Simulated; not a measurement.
# Mn3SnN, PBE: a self-consistent calculation at fixed positions

Program: an electronic-structure code (development build), plane waves with its own PAW datasets. The cell is a crystal's, with a point defect. It was generated, and needn't be a real material.

## Input

Lengths are in Å, energies in eV and positions fractional. Keys for the starting density, mixing and convergence are left out.

```yaml
crystal:
  lattice:
    - [4.096478, 0.003081, -0.008422]
    - [0.003081, 4.110447, -0.00396]
    - [-0.008422, -0.00396, 4.132139]
  atoms:
    - { symbol: Mn, position: [0.008374, 0.027222, 0.04259] }
    - { symbol: Mn, position: [0.025892, 0.496476, 0.514729] }
    - { symbol: Mn, position: [0.483227, 0.964413, 0.497634] }
    - { symbol: Sn, position: [0.492623, 0.52391, 0.971168] }
    - { symbol: "N", position: [0.480334, 0.465621, 0.494636] }
kpoints:
  mp_grid: { grid: [5, 5, 4], shift: [0.0, 0.5, 0.5] }
magnetization:
  spin_polarized: false
scf:
  occupations: { method: fermi_dirac }
  lower_state_search: "off"
hamiltonian:
  pseudopotentials: { kind: paw }
  xc: pbe
basis:
  ecutwfc: 420
```

## Result

- Free energy: -18100.2467 eV per cell, -3620.0493 eV per atom (its zero depends on the PAW datasets)
- Energy extrapolated to zero smearing: -18100.0646 eV per cell
- Valence electrons: 64
- k-points at the start of the run: 50
- Spin: not polarised

Electrons near each atom are the smooth valence density's integral over a sphere (radii in Å: Mn 1.40, Sn 1.40, N 1.02). The spheres may overlap, only waves up to 11 Å⁻¹ are summed, and the values aren't ionic charges.

| Atom | Electrons |
|---|---|
| Mn 1 | 14.24 |
| Mn 2 | 14.77 |
| Mn 3 | 14.65 |
| Sn 4 | 12.63 |
| N 5 | 5.09 |

Long-wave Fourier components of the smooth valence density, as its integral over the cell times exp(-iG·r), in electrons:

| h k l | d, Å | Re | Im |
|---|---|---|---|
| 0 0 1 | 4.132 | -6.55 | -0.59 |
| 0 1 0 | 4.110 | -2.19 | 1.03 |
| 1 0 0 | 4.096 | -1.99 | -4.89 |
| 0 1 -1 | 2.917 | 5.98 | 3.21 |
| 1 0 -1 | 2.915 | 5.29 | 5.20 |
| 0 1 1 | 2.911 | 4.67 | -6.93 |
| 1 1 0 | 2.904 | 1.11 | -3.87 |
| 1 0 1 | 2.903 | 5.39 | -0.64 |
| 1 -1 0 | 2.899 | 0.95 | 5.54 |
| 1 1 -1 | 2.381 | 29.5 | 0.00 |
| 1 -1 -1 | 2.375 | 29.3 | 1.73 |
| 1 -1 1 | 2.372 | 29.0 | -2.10 |
| 1 1 1 | 2.371 | 28.3 | -3.72 |
| 0 0 2 | 2.066 | 29.2 | -3.05 |

This state isn't known to be the ground state.
